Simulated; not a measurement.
# Ni2Zn2, PBE: a self-consistent calculation at fixed positions

Program: an electronic-structure code (development build), plane waves with its own PAW datasets. The cell is strained, with displaced atoms. It was generated, and needn't be a real material.

## Input

Lengths are in Å, energies in eV and positions fractional. Keys for the starting density, mixing and convergence are left out.

```yaml
crystal:
  lattice:
    - [2.892045, 0.076036, -2.880615]
    - [0.032055, 2.876577, -0.043981]
    - [3.012135, -0.011926, 3.000705]
  atoms:
    - { symbol: Ni, position: [0.006534, 0.093117, 0.981857] }
    - { symbol: Ni, position: [0.547624, 0.99699, 0.569503] }
    - { symbol: Zn, position: [0.028073, 0.474292, 0.474022] }
    - { symbol: Zn, position: [0.432529, 0.485866, 0.997249] }
kpoints:
  mp_grid: { grid: [5, 6, 4], shift: [0.0, 0.0, 0.5] }
magnetization:
  spin_polarized: false
scf:
  occupations: { method: gaussian, width: 0.1547 }
  lower_state_search: "off"
hamiltonian:
  pseudopotentials: { kind: paw }
  xc: pbe
basis:
  ecutwfc: 420
```

## Result

- Free energy: -18317.4771 eV per cell, -4579.3693 eV per atom (its zero depends on the PAW datasets)
- Energy extrapolated to zero smearing: -18317.4629 eV per cell
- Valence electrons: 60
- k-points at the start of the run: 60
- Spin: not polarised

Electrons near each atom are the smooth valence density's integral over a sphere (radii in Å: Ni 1.38, Zn 1.40). The spheres may overlap, only waves up to 11 Å⁻¹ are summed, and the values aren't ionic charges.

| Atom | Electrons |
|---|---|
| Ni 1 | 17.90 |
| Ni 2 | 17.70 |
| Zn 3 | 11.61 |
| Zn 4 | 11.81 |

Long-wave Fourier components of the smooth valence density, as its integral over the cell times exp(-iG·r), in electrons:

| h k l | d, Å | Re | Im |
|---|---|---|---|
| 0 0 1 | 4.252 | 1.50 | 6.92 |
| 1 0 0 | 4.080 | 1.39 | -1.82 |
| 1 0 1 | 2.950 | 7.58 | -11.6 |
| 1 0 -1 | 2.938 | 11.2 | -0.76 |
| 0 1 0 | 2.875 | 8.13 | -9.22 |
| 1 1 0 | 2.393 | -2.78 | -0.03 |
| 0 1 -1 | 2.388 | -1.57 | -13.5 |
| 0 1 1 | 2.375 | -0.61 | 0.98 |
| 1 -1 0 | 2.310 | -1.09 | 14.4 |
| 0 0 2 | 2.126 | 30.7 | -3.57 |
| 1 1 -1 | 2.087 | 30.9 | -3.66 |
| 1 1 1 | 2.083 | 29.7 | -8.13 |
| 2 0 0 | 2.040 | 29.7 | -4.28 |
| 1 -1 1 | 2.036 | 28.5 | 0.32 |

This state isn't known to be the ground state.
